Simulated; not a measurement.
# Mn4Sr4Sn4S, r2SCAN +U: a self-consistent calculation at fixed positions

Program: an electronic-structure code (development build), plane waves with its own PAW datasets. The cell is a crystal's, with a point defect. It was generated, and needn't be a real material.

## Input

Lengths are in Å, energies in eV and positions fractional. Keys for the starting density, mixing and convergence are left out.

```yaml
crystal:
  lattice:
    - [9.769846, 0.113735, 0.001668]
    - [0.056867, 4.756111, 0.045959]
    - [0.001388, 0.0765, 8.091952]
  atoms:
    - { symbol: Mn, position: [0.379773, 0.246495, 0.479046], spin: 4.5 }
    - { symbol: Mn, position: [0.847434, 0.220262, 0.500945], spin: 4.5 }
    - { symbol: Mn, position: [0.130068, 0.771346, 0.497233], spin: -4.5 }
    - { symbol: Mn, position: [0.630001, 0.772003, 0.472749], spin: -4.5 }
    - { symbol: Sr, position: [0.122735, 0.257248, 0.183549] }
    - { symbol: Sr, position: [0.609735, 0.253661, 0.171952] }
    - { symbol: Sr, position: [0.374121, 0.778695, 0.839892] }
    - { symbol: Sr, position: [0.878305, 0.724844, 0.836204] }
    - { symbol: Sn, position: [0.133536, 0.229292, 0.717939] }
    - { symbol: Sn, position: [0.616842, 0.252015, 0.719816] }
    - { symbol: Sn, position: [0.381815, 0.76812, 0.294345] }
    - { symbol: Sn, position: [0.868985, 0.778026, 0.294066] }
    - { symbol: S, position: [0.058576, 0.748692, 0.098322] }
kpoints:
  mp_grid: { grid: [2, 4, 3], shift: [0.5, 0.0, 0.5] }
magnetization:
  spin_polarized: true
scf:
  occupations: { method: fermi_dirac }
  lower_state_search: "off"
hamiltonian:
  pseudopotentials: { kind: paw }
  xc: r2scan
  hubbard:
    projectors: all-electron-ortho-atomic
    sites: [{ species: Mn, l: d, u_eff: 3.67 }]
total_charge: -1
basis:
  ecutwfc: 500
```

## Result

- Free energy: -54890.7540 eV per cell, -4222.3657 eV per atom (its zero depends on the PAW datasets)
- Energy extrapolated to zero smearing: -54890.7159 eV per cell
- Valence electrons: 163
- k-points at the start of the run: 12
- Spin: collinear
- Total spin moment of the cell: about -0.9 μB

Electrons near each atom are the smooth valence density's integral over a sphere (radii in Å: Mn 1.40, Sr 1.40, Sn 1.40, S 1.32). The spheres may overlap, only waves up to 11 Å⁻¹ are summed, and the values aren't ionic charges. The spin moments are the program's own, from other spheres that don't overlap.

| Atom | Electrons | Spin moment, μB |
|---|---|---|
| Mn 1 | 13.84 | 4.55 |
| Mn 2 | 13.83 | 4.50 |
| Mn 3 | 13.77 | -4.66 |
| Mn 4 | 13.86 | -4.59 |
| Sr 5 | 8.23 | -0.01 |
| Sr 6 | 8.04 | -0.03 |
| Sr 7 | 8.00 | -0.02 |
| Sr 8 | 8.04 | -0.01 |
| Sn 9 | 12.34 | 0.01 |
| Sn 10 | 12.34 | -0.03 |
| Sn 11 | 12.46 | 0.00 |
| Sn 12 | 12.47 | -0.04 |
| S 13 | 5.64 | -0.10 |

Long-wave Fourier components of the smooth valence density, as its integral over the cell times exp(-iG·r), in electrons:

| h k l | d, Å | Re | Im |
|---|---|---|---|
| 1 0 0 | 9.768 | 0.96 | -1.10 |
| 0 0 1 | 8.091 | -46.9 | -7.81 |
| 1 0 1 | 6.231 | 5.54 | -2.97 |
| 1 0 -1 | 6.231 | 5.29 | -3.44 |
| 2 0 0 | 4.884 | -0.02 | -3.80 |
| 0 1 0 | 4.755 | 10.2 | 4.00 |
| 1 1 0 | 4.315 | 2.12 | 6.17 |
| 1 -1 0 | 4.236 | -0.59 | -6.58 |
| 2 0 1 | 4.181 | 24.2 | -5.15 |
| 2 0 -1 | 4.181 | -7.94 | 0.60 |
| 0 1 1 | 4.134 | 14.3 | 1.32 |
| 0 1 -1 | 4.065 | -28.0 | 4.29 |
| 0 0 2 | 4.045 | -1.80 | 7.92 |
| 1 1 1 | 3.835 | 1.32 | 0.86 |

This state isn't known to be the ground state.
